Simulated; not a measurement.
# Ru4OSb2, revPBE: a self-consistent calculation at fixed positions

Program: an electronic-structure code (development build), plane waves with its own PAW datasets. The cell is a known structure type with other elements put in, at an estimated volume. It was generated, and needn't be a real material.

## Input

Lengths are in Å, energies in eV and positions fractional. Keys for the starting density, mixing and convergence are left out.

```yaml
crystal:
  lattice:
    - [0.0, 4.25931484, 0.0]
    - [4.25931484, 0.0, 0.0]
    - [2.12965742, 2.12965742, -7.47045159]
  atoms:
    - { symbol: Ru, position: [0.32751, 0.32751, 0.34498] }
    - { symbol: Ru, position: [0.67249, 0.67249, 0.65502] }
    - { symbol: O, position: [0.5, 0.5, 0.0] }
    - { symbol: Sb, position: [0.1368, 0.1368, 0.7264] }
    - { symbol: Sb, position: [0.8632, 0.8632, 0.2736] }
    - { symbol: Ru, position: [0.5, 0.0, 0.0] }
    - { symbol: Ru, position: [0.0, 0.5, 0.0] }
kpoints:
  mp_grid: { grid: [5, 5, 3], shift: [0.0, 0.0, 0.5] }
magnetization:
  spin_polarized: false
scf:
  occupations: { method: fermi_dirac }
  lower_state_search: "off"
hamiltonian:
  pseudopotentials: { kind: paw }
  xc: revpbe
basis:
  ecutwfc: 420
```

## Result

- Free energy: -37079.0179 eV per cell, -5297.0026 eV per atom (its zero depends on the PAW datasets)
- Energy extrapolated to zero smearing: -37078.8009 eV per cell
- Valence electrons: 100
- k-points at the start of the run: 24
- Spin: not polarised

Electrons near each atom are the smooth valence density's integral over a sphere (radii in Å: Ru 1.40, O 0.95, Sb 1.40). The spheres may overlap, only waves up to 11 Å⁻¹ are summed, and the values aren't ionic charges.

| Atom | Electrons |
|---|---|
| Ru 1 | 14.68 |
| Ru 2 | 14.68 |
| O 3 | 5.63 |
| Sb 4 | 13.00 |
| Sb 5 | 13.00 |
| Ru 6 | 14.97 |
| Ru 7 | 14.97 |

Long-wave Fourier components of the smooth valence density, as its integral over the cell times exp(-iG·r), in electrons:

| h k l | d, Å | Re | Im |
|---|---|---|---|
| 0 0 1 | 7.471 | 14.4 | 0.00 |
| 0 1 0 | 4.096 | -1.96 | 0.00 |
| 0 1 1 | 4.096 | -1.96 | 0.00 |
| 1 0 0 | 4.096 | -1.96 | 0.00 |
| 1 0 1 | 4.096 | -1.96 | 0.00 |
| 0 0 2 | 3.735 | -0.58 | 0.00 |
| 0 1 2 | 3.237 | 0.17 | 0.00 |
| 0 1 -1 | 3.237 | 0.17 | 0.00 |
| 1 0 2 | 3.237 | 0.17 | 0.00 |
| 1 0 -1 | 3.237 | 0.17 | 0.00 |
| 1 1 1 | 3.012 | 21.9 | 0.00 |
| 1 -1 0 | 3.012 | 21.9 | 0.00 |
| 1 1 0 | 2.793 | -26.4 | 0.00 |
| 1 1 2 | 2.793 | -26.4 | 0.00 |

This state isn't known to be the ground state.
